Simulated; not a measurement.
# I2O6Li2, PBE0: a self-consistent calculation at fixed positions

Program: an electronic-structure code (development build), plane waves with its own PAW datasets. The cell is strained, with displaced atoms. It was generated, and needn't be a real material.

## Input

Lengths are in Å, energies in eV and positions fractional. Keys for the starting density, mixing and convergence are left out.

```yaml
crystal:
  lattice:
    - [2.614031, 4.750946, 0.030792]
    - [-2.70387, 4.802814, 0.039156]
    - [-0.007896, 0.038124, 5.186132]
  atoms:
    - { symbol: I, position: [0.326614, 0.353936, 0.215512] }
    - { symbol: I, position: [0.678275, 0.675325, 0.73188] }
    - { symbol: O, position: [0.324416, 0.689776, 0.994854] }
    - { symbol: O, position: [0.337323, 0.984561, 0.490965] }
    - { symbol: O, position: [0.004067, 0.361348, 0.992913] }
    - { symbol: O, position: [0.683298, 0.31139, 0.472986] }
    - { symbol: O, position: [0.661244, 0.997757, 0.980078] }
    - { symbol: O, position: [0.95991, 0.661122, 0.496872] }
    - { symbol: Li, position: [0.020158, 0.991911, 0.280383] }
    - { symbol: Li, position: [0.976096, 0.013319, 0.773252] }
kpoints:
  mp_grid: { grid: [3, 3, 2], shift: [0, 0, 0] }
magnetization:
  spin_polarized: false
scf:
  occupations: { method: fermi_dirac }
hamiltonian:
  pseudopotentials: { kind: paw }
  xc: pbe0
basis:
  ecutwfc: 420
```

## Result

The hybrid ran on the mesh above. Its free energy and density were then corrected to a 4×4×4 mesh, by adding the change that a PBE run showed between the two meshes.

- Free energy: -18834.9027 eV per cell, -1883.4903 eV per atom (its zero depends on the PAW datasets)
- Valence electrons: 76
- k-points at the start of the run: 10
- Spin: not polarised

Electrons near each atom are the smooth valence density's integral over a sphere (radii in Å: I 1.40, O 0.95, Li 1.40). The spheres may overlap, only waves up to 11 Å⁻¹ are summed, and the values aren't ionic charges.

| Atom | Electrons |
|---|---|
| I 1 | 14.70 |
| I 2 | 14.98 |
| O 3 | 5.58 |
| O 4 | 5.57 |
| O 5 | 5.63 |
| O 6 | 5.54 |
| O 7 | 5.58 |
| O 8 | 5.69 |
| Li 9 | 3.07 |
| Li 10 | 2.95 |

Long-wave Fourier components of the smooth valence density, as the integral over the cell of the density times exp(-iG·r), in electrons:

| h k l | d, Å | Re | Im |
|---|---|---|---|
| 0 0 1 | 5.186 | 1.19 | -0.02 |
| 1 1 0 | 4.776 | -10.8 | 0.41 |
| 0 1 0 | 4.684 | -8.72 | 2.20 |
| 1 0 0 | 4.609 | -6.80 | 1.52 |
| 1 1 1 | 3.539 | 17.1 | 1.03 |
| 0 1 1 | 3.493 | -20.0 | -0.12 |
| 1 1 -1 | 3.488 | -17.9 | 6.99 |
| 0 1 -1 | 3.459 | 16.8 | -4.25 |
| 1 0 1 | 3.453 | -20.0 | -4.46 |
| 1 0 -1 | 3.437 | 18.6 | -5.33 |
| 1 2 0 | 2.755 | 13.5 | -3.93 |
| 2 1 0 | 2.709 | 6.68 | -3.17 |
| 1 -1 0 | 2.659 | 7.04 | 1.09 |
| 0 0 2 | 2.593 | 4.09 | -0.87 |

This state isn't known to be the ground state.
